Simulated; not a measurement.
# Ir4Ti4Fe4, BLYP: a self-consistent calculation at fixed positions

Program: an electronic-structure code (development build), plane waves with its own PAW datasets. The cell is a known structure type with other elements put in, at an estimated volume. It was generated, and needn't be a real material.

## Input

Lengths are in Å, energies in eV and positions fractional. Keys for the starting density, mixing and convergence are left out.

```yaml
crystal:
  lattice:
    - [5.90608, 0.0, 0.0]
    - [0.0, 3.558194, 0.0]
    - [0.0, 0.0, 6.888873]
  atoms:
    - { symbol: Ir, position: [0.855, 0.25, 0.064] }
    - { symbol: Ir, position: [0.645, 0.75, 0.564] }
    - { symbol: Ir, position: [0.355, 0.25, 0.436] }
    - { symbol: Ir, position: [0.145, 0.75, 0.936] }
    - { symbol: Ti, position: [0.972, 0.25, 0.684] }
    - { symbol: Ti, position: [0.528, 0.75, 0.184] }
    - { symbol: Ti, position: [0.472, 0.25, 0.816] }
    - { symbol: Ti, position: [0.028, 0.75, 0.316] }
    - { symbol: Fe, position: [0.243, 0.25, 0.122] }
    - { symbol: Fe, position: [0.257, 0.75, 0.622] }
    - { symbol: Fe, position: [0.743, 0.25, 0.378] }
    - { symbol: Fe, position: [0.757, 0.75, 0.878] }
kpoints:
  mp_grid: { grid: [3, 5, 3], shift: [0.0, 0.5, 0.0] }
magnetization:
  spin_polarized: false
scf:
  occupations: { method: fermi_dirac }
  lower_state_search: "off"
hamiltonian:
  pseudopotentials: { kind: paw }
  xc: blyp
basis:
  ecutwfc: 420
```

## Result

- Free energy: -75817.6340 eV per cell, -6318.1362 eV per atom (its zero depends on the PAW datasets)
- Energy extrapolated to zero smearing: -75817.4096 eV per cell
- Valence electrons: 180
- k-points at the start of the run: 12
- Spin: not polarised

Electrons near each atom are the smooth valence density's integral over a sphere (radii in Å: Ir 1.40, Ti 1.40, Fe 1.40). The spheres may overlap, only waves up to 11 Å⁻¹ are summed, and the values aren't ionic charges.

| Atom | Electrons |
|---|---|
| Ir 1 | 16.79 |
| Ir 2 | 16.79 |
| Ir 3 | 16.79 |
| Ir 4 | 16.79 |
| Ti 5 | 11.45 |
| Ti 6 | 11.45 |
| Ti 7 | 11.45 |
| Ti 8 | 11.45 |
| Fe 9 | 17.18 |
| Fe 10 | 17.18 |
| Fe 11 | 17.18 |
| Fe 12 | 17.18 |

Long-wave Fourier components of the smooth valence density, as its integral over the cell times exp(-iG·r), in electrons:

| h k l | d, Å | Re | Im |
|---|---|---|---|
| 1 0 1 | 4.484 | 16.5 | 0.00 |
| 1 0 -1 | 4.484 | 16.5 | 0.00 |
| 0 0 2 | 3.444 | 11.0 | 0.00 |
| 0 1 1 | 3.161 | -21.3 | 0.00 |
| 0 1 -1 | 3.161 | 21.3 | 0.00 |
| 1 0 2 | 2.975 | -19.5 | 0.00 |
| 1 0 -2 | 2.975 | 19.5 | 0.00 |
| 2 0 0 | 2.953 | -28.0 | 0.00 |
| 1 1 1 | 2.787 | -6.83 | 0.00 |
| 1 1 -1 | 2.787 | -6.83 | 0.00 |
| 1 -1 1 | 2.787 | 6.83 | 0.00 |
| 1 -1 -1 | 2.787 | 6.83 | 0.00 |
| 2 0 1 | 2.714 | 2.40 | 0.00 |
| 2 0 -1 | 2.714 | -2.40 | 0.00 |

This state isn't known to be the ground state.
